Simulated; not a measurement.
# Se4Ir3, a composed functional: a self-consistent calculation at fixed positions

Program: an electronic-structure code (development build), plane waves with its own PAW datasets. The cell is a known structure type with other elements put in, at an estimated volume. It was generated, and needn't be a real material.

## Input

Lengths are in Å, energies in eV and positions fractional. Keys for the starting density, mixing and convergence are left out.

```yaml
crystal:
  lattice:
    - [0.0, 3.697624, 0.0]
    - [6.173175, -1.848812, 0.0]
    - [3.109783, 0.0, -5.535901]
  atoms:
    - { symbol: Se, position: [0.6181, 0.2362, 0.041] }
    - { symbol: Se, position: [0.3819, 0.7638, 0.959] }
    - { symbol: Se, position: [0.1346, 0.2692, 0.54] }
    - { symbol: Se, position: [0.8654, 0.7308, 0.46] }
    - { symbol: Ir, position: [0.5, 0.0, 0.5] }
    - { symbol: Ir, position: [0.7567, 0.5134, 0.222] }
    - { symbol: Ir, position: [0.2433, 0.4866, 0.778] }
kpoints:
  mp_grid: { grid: [5, 4, 3], shift: [0.0, 0.0, 0.0] }
magnetization:
  spin_polarized: false
scf:
  occupations: { method: fermi_dirac, width: 0.0119 }
  lower_state_search: "off"
hamiltonian:
  pseudopotentials: { kind: paw }
  xc: { exchange: r2scan, correlation: pbesol }
basis:
  ecutwfc: 500
```

## Result

- Free energy: -57822.7434 eV per cell, -8260.3919 eV per atom (its zero depends on the PAW datasets)
- Energy extrapolated to zero smearing: -57822.7428 eV per cell
- Valence electrons: 115
- k-points at the start of the run: 31
- Spin: not polarised

Electrons near each atom are the smooth valence density's integral over a sphere (radii in Å: Se 1.40, Ir 1.40). The spheres may overlap, only waves up to 11 Å⁻¹ are summed, and the values aren't ionic charges.

| Atom | Electrons |
|---|---|
| Se 1 | 15.34 |
| Se 2 | 15.34 |
| Se 3 | 15.32 |
| Se 4 | 15.32 |
| Ir 5 | 16.10 |
| Ir 6 | 16.20 |
| Ir 7 | 16.20 |

Long-wave Fourier components of the smooth valence density, as its integral over the cell times exp(-iG·r), in electrons:

| h k l | d, Å | Re | Im |
|---|---|---|---|
| 0 0 1 | 5.536 | -9.30 | 0.00 |
| 0 1 1 | 5.401 | -11.4 | 0.00 |
| 0 1 0 | 5.382 | -15.0 | 0.00 |
| 1 0 0 | 3.497 | -12.1 | 0.00 |
| 1 -1 0 | 3.497 | -12.1 | 0.00 |
| 1 0 1 | 3.195 | 9.02 | 0.00 |
| 1 -1 -1 | 3.195 | 9.02 | 0.00 |
| 0 1 2 | 3.174 | 8.37 | 0.00 |
| 0 1 -1 | 3.162 | -11.3 | 0.00 |
| 0 2 1 | 3.087 | -12.7 | 0.00 |
| 0 0 2 | 2.768 | 27.9 | 0.00 |
| 1 0 -1 | 2.765 | -44.0 | 0.00 |
| 1 -1 1 | 2.765 | -44.0 | 0.00 |
| 1 1 1 | 2.731 | 26.2 | 0.00 |

This state isn't known to be the ground state.
